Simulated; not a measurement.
# Os2B4, a composed functional: a self-consistent calculation at fixed positions

Program: an electronic-structure code (development build), plane waves with its own PAW datasets. The cell is strained, with displaced atoms. It was generated, and needn't be a real material.

## Input

Lengths are in Å, energies in eV and positions fractional. Keys for the starting density, mixing and convergence are left out.

```yaml
crystal:
  lattice:
    - [4.556951, 0.134504, 0.058351]
    - [0.082471, 2.793892, -0.05608]
    - [0.050777, -0.07959, 4.039413]
  atoms:
    - { symbol: Os, position: [0.976322, 0.03446, 0.121575] }
    - { symbol: Os, position: [0.527495, 0.522939, 0.921284] }
    - { symbol: B, position: [0.796631, 0.048134, 0.672205] }
    - { symbol: B, position: [0.214927, 0.992724, 0.618091] }
    - { symbol: B, position: [0.294054, 0.507365, 0.377849] }
    - { symbol: B, position: [0.675005, 0.49843, 0.371133] }
kpoints:
  mp_grid: { grid: [4, 6, 5], shift: [0.5, 0.5, 0.0] }
magnetization:
  spin_polarized: false
scf:
  occupations: { method: cold, width: 0.0121 }
  lower_state_search: "off"
hamiltonian:
  pseudopotentials: { kind: paw }
  xc:
    exchange: { pbe: { weight: 1.0, kappa: 0.48, mu: 0.1773 } }
    correlation: pbesol
basis:
  ecutwfc: 420
```

## Result

- Free energy: -23263.3856 eV per cell, -3877.2309 eV per atom (its zero depends on the PAW datasets)
- Energy extrapolated to zero smearing: -23263.3856 eV per cell
- Valence electrons: 44
- k-points at the start of the run: 60
- Spin: not polarised

Electrons near each atom are the smooth valence density's integral over a sphere (radii in Å: Os 1.40, B 1.15). The spheres may overlap, only waves up to 11 Å⁻¹ are summed, and the values aren't ionic charges.

| Atom | Electrons |
|---|---|
| Os 1 | 15.65 |
| Os 2 | 15.81 |
| B 3 | 3.66 |
| B 4 | 3.38 |
| B 5 | 3.65 |
| B 6 | 3.72 |

Long-wave Fourier components of the smooth valence density, as the integral over the cell of the density times exp(-iG·r), in electrons:

| h k l | d, Å | Re | Im |
|---|---|---|---|
| 1 0 0 | 4.550 | -0.42 | 3.75 |
| 0 0 1 | 4.036 | 13.3 | -2.25 |
| 1 0 1 | 3.061 | -1.24 | -6.28 |
| 1 0 -1 | 2.979 | -0.96 | 12.0 |
| 0 1 0 | 2.788 | -0.24 | -0.90 |
| 1 1 0 | 2.443 | 15.5 | -2.75 |
| 0 1 -1 | 2.339 | 0.33 | 4.89 |
| 1 -1 0 | 2.317 | 13.3 | 2.25 |
| 2 0 0 | 2.275 | 9.46 | -0.42 |
| 0 1 1 | 2.252 | -2.01 | -5.00 |
| 1 1 -1 | 2.110 | 7.57 | -0.37 |
| 1 1 1 | 2.071 | 8.30 | -2.86 |
| 1 -1 1 | 2.052 | 9.32 | 0.16 |
| 0 0 2 | 2.018 | 2.64 | -0.64 |

This state isn't known to be the ground state.
